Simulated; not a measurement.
# Rb2Cl6Co2, PBE: a self-consistent calculation at fixed positions

Program: an electronic-structure code (development build), plane waves with its own PAW datasets. The cell is a known structure type with other elements put in, at an estimated volume. It was generated, and needn't be a real material.

## Input

Lengths are in Å, energies in eV and positions fractional. Keys for the starting density, mixing and convergence are left out.

```yaml
crystal:
  lattice:
    - [6.937136, 0.0, 0.0]
    - [-3.468568, 6.00774, 0.0]
    - [0.0, 0.0, 5.890831]
  atoms:
    - { symbol: Rb, position: [0.3333, 0.6667, 0.75] }
    - { symbol: Rb, position: [0.6666, 0.3333, 0.25] }
    - { symbol: Cl, position: [0.1566, 0.8434, 0.25] }
    - { symbol: Cl, position: [0.3132, 0.1566, 0.75] }
    - { symbol: Cl, position: [0.1566, 0.3132, 0.25] }
    - { symbol: Cl, position: [0.8434, 0.1566, 0.75] }
    - { symbol: Cl, position: [0.6868, 0.8434, 0.25] }
    - { symbol: Cl, position: [0.8434, 0.6868, 0.75] }
    - { symbol: Co, position: [0.0, 0.0, 0.0] }
    - { symbol: Co, position: [0.0, 0.0, 0.5] }
kpoints:
  mp_grid: { grid: [3, 3, 3], shift: [0.0, 0.0, 0.0] }
magnetization:
  spin_polarized: false
scf:
  occupations: { method: fermi_dirac }
  lower_state_search: "off"
hamiltonian:
  pseudopotentials: { kind: paw }
  xc: pbe
basis:
  ecutwfc: 420
```

## Result

- Free energy: -23274.4751 eV per cell, -2327.4475 eV per atom (its zero depends on the PAW datasets)
- Energy extrapolated to zero smearing: -23274.3041 eV per cell
- Valence electrons: 94
- k-points at the start of the run: 8
- Spin: not polarised

Electrons near each atom are the smooth valence density's integral over a sphere (radii in Å: Rb 1.40, Cl 1.28, Co 1.39). The spheres may overlap, only waves up to 11 Å⁻¹ are summed, and the values aren't ionic charges.

| Atom | Electrons |
|---|---|
| Rb 1 | 7.46 |
| Rb 2 | 7.46 |
| Cl 3 | 6.24 |
| Cl 4 | 6.24 |
| Cl 5 | 6.24 |
| Cl 6 | 6.24 |
| Cl 7 | 6.24 |
| Cl 8 | 6.24 |
| Co 9 | 16.51 |
| Co 10 | 16.51 |

Long-wave Fourier components of the smooth valence density, as its integral over the cell times exp(-iG·r), in electrons:

| h k l | d, Å | Re | Im |
|---|---|---|---|
| 0 1 0 | 6.008 | 32.5 | 0.00 |
| 1 0 0 | 6.008 | 32.5 | 0.00 |
| 1 -1 0 | 6.008 | 32.5 | 0.00 |
| 0 1 1 | 4.206 | -2.66 | 0.00 |
| 0 1 -1 | 4.206 | 2.66 | 0.00 |
| 1 0 1 | 4.206 | 2.66 | 0.00 |
| 1 0 -1 | 4.206 | -2.66 | 0.00 |
| 1 -1 1 | 4.206 | -2.66 | 0.00 |
| 1 -1 -1 | 4.206 | 2.66 | 0.00 |
| 1 1 0 | 3.469 | 28.3 | 0.00 |
| 1 -2 0 | 3.469 | 28.3 | 0.00 |
| 2 -1 0 | 3.469 | 28.3 | 0.01 |
| 0 2 0 | 3.004 | 10.5 | 0.00 |
| 2 0 0 | 3.004 | 10.6 | 0.00 |

This state isn't known to be the ground state.
